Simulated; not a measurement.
# TiSe2, LDA with spin-orbit coupling: a self-consistent calculation at fixed positions

Program: an electronic-structure code (development build), plane waves with its own PAW datasets. The cell matches entry 1548816 of the Crystallography Open Database, at 0.968 times its volume per atom.

## Input

Lengths are in Å, energies in eV and positions fractional. Keys for the starting density, mixing and convergence are left out.

```yaml
crystal:
  lattice:
    - [3.49770333, 0.0, 0.0]
    - [-1.74885166, 3.02910406, 0.0]
    - [0.0, 0.0, 5.93897363]
  atoms:
    - { symbol: Ti, position: [0.0, 0.0, 0.0], spin: 1, spin_axis: [0.0, 0.0, 1.0] }
    - { symbol: Se, position: [0.3333, 0.6667, 0.2552] }
    - { symbol: Se, position: [0.6667, 0.3333, 0.7448] }
kpoints:
  mp_grid: { grid: [6, 6, 3], shift: [0.0, 0.0, 0.5] }
magnetization:
  noncollinear: true
  spin_orbit: true
scf:
  occupations: { method: fermi_dirac }
hamiltonian:
  pseudopotentials: { kind: paw_fr }
  xc: lda
basis:
  ecutwfc: 420
```

## Result

- Free energy: -13220.6657 eV per cell, -4406.8886 eV per atom (its zero depends on the PAW datasets)
- Energy extrapolated to zero smearing: -13220.6504 eV per cell
- Valence electrons: 44
- k-points at the start of the run: 34
- Spin: spinor wavefunctions, with every site's spin moment under 0.01 μB

Electrons near each atom are the smooth valence density's integral over a sphere (radii in Å: Ti 1.40, Se 1.40). The spheres may overlap, only waves up to 11 Å⁻¹ are summed, and the values aren't ionic charges.

| Atom | Electrons |
|---|---|
| Ti 1 | 11.10 |
| Se 2 | 15.07 |
| Se 3 | 15.07 |

Long-wave Fourier components of the smooth valence density, as its integral over the cell times exp(-iG·r), in electrons:

| h k l | d, Å | Re | Im |
|---|---|---|---|
| 0 0 1 | 5.939 | 9.32 | 0.00 |
| 0 1 0 | 3.029 | -3.65 | 0.00 |
| 1 0 0 | 3.029 | -3.65 | 0.00 |
| 1 -1 0 | 3.029 | -3.66 | 0.00 |
| 0 0 2 | 2.970 | -14.4 | 0.00 |
| 0 1 1 | 2.698 | 24.4 | 0.00 |
| 0 1 -1 | 2.698 | -10.6 | 0.00 |
| 1 0 1 | 2.698 | -10.6 | 0.00 |
| 1 0 -1 | 2.698 | 24.4 | 0.00 |
| 1 -1 1 | 2.698 | 24.4 | 0.00 |
| 1 -1 -1 | 2.698 | -10.6 | 0.00 |
| 0 1 2 | 2.120 | 12.5 | 0.00 |
| 0 1 -2 | 2.120 | 14.2 | 0.00 |
| 1 0 2 | 2.120 | 14.2 | 0.00 |

This state isn't known to be the ground state.
